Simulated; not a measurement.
# Se4Rh2Ni, a composed functional: a self-consistent calculation at fixed positions

Program: an electronic-structure code (development build), plane waves with its own PAW datasets. The cell is disordered. It was generated, and needn't be a real material.

## Input

Lengths are in Å, energies in eV and positions fractional. Keys for the starting density, mixing and convergence are left out.

```yaml
crystal:
  lattice:
    - [4.863818, 0.268662, -0.030817]
    - [-0.877362, 5.293967, -0.105195]
    - [0.158289, 0.614093, 4.839681]
  atoms:
    - { symbol: Se, position: [0.767868, 0.495557, 0.085613] }
    - { symbol: Se, position: [0.444448, 0.147509, 0.368716] }
    - { symbol: Se, position: [0.315191, 0.691276, 0.268577] }
    - { symbol: Se, position: [0.010044, 0.32442, 0.54456] }
    - { symbol: Rh, position: [0.84855, 0.844004, 0.455939] }
    - { symbol: Rh, position: [0.363984, 0.65611, 0.772856] }
    - { symbol: Ni, position: [0.729895, 0.039447, 0.940762] }
kpoints:
  mp_grid: { grid: [4, 4, 4], shift: [0.0, 0.0, 0.0] }
magnetization:
  spin_polarized: false
scf:
  occupations: { method: fermi_dirac }
  lower_state_search: "off"
hamiltonian:
  pseudopotentials: { kind: paw }
  xc: { exchange: { pbe: 0.43, b88: 0.57 }, correlation: vwn5 }
basis:
  ecutwfc: 420
```

## Result

- Free energy: -40853.7626 eV per cell, -5836.2518 eV per atom (its zero depends on the PAW datasets)
- Energy extrapolated to zero smearing: -40853.6652 eV per cell
- Valence electrons: 116
- k-points at the start of the run: 36
- Spin: not polarised

Electrons near each atom are the smooth valence density's integral over a sphere (radii in Å: Se 1.40, Rh 1.40, Ni 1.38). The spheres may overlap, only waves up to 11 Å⁻¹ are summed, and the values aren't ionic charges.

| Atom | Electrons |
|---|---|
| Se 1 | 15.06 |
| Se 2 | 15.10 |
| Se 3 | 15.29 |
| Se 4 | 15.15 |
| Rh 5 | 16.15 |
| Rh 6 | 16.25 |
| Ni 7 | 17.40 |

Long-wave Fourier components of the smooth valence density, as the integral over the cell of the density times exp(-iG·r), in electrons:

| h k l | d, Å | Re | Im |
|---|---|---|---|
| 0 1 0 | 5.307 | -0.95 | 9.17 |
| 0 0 1 | 4.852 | -8.71 | -10.5 |
| 1 0 0 | 4.838 | -6.14 | 12.3 |
| 1 -1 0 | 3.794 | -15.0 | 21.7 |
| 0 1 1 | 3.781 | -3.11 | 3.74 |
| 1 0 1 | 3.504 | -12.7 | 22.5 |
| 0 1 -1 | 3.409 | -4.37 | 3.20 |
| 1 1 0 | 3.390 | 4.25 | 8.02 |
| 1 0 -1 | 3.352 | -10.2 | 12.3 |
| 1 -1 -1 | 3.048 | 13.9 | -1.15 |
| 1 -1 1 | 2.933 | -32.3 | 2.99 |
| 1 1 1 | 2.915 | 15.9 | 5.50 |
| 1 1 -1 | 2.660 | 14.8 | -7.13 |
| 0 2 0 | 2.653 | -2.16 | -13.8 |

This state isn't known to be the ground state. Spin polarisation was switched off, and a magnetic state may lie much lower.
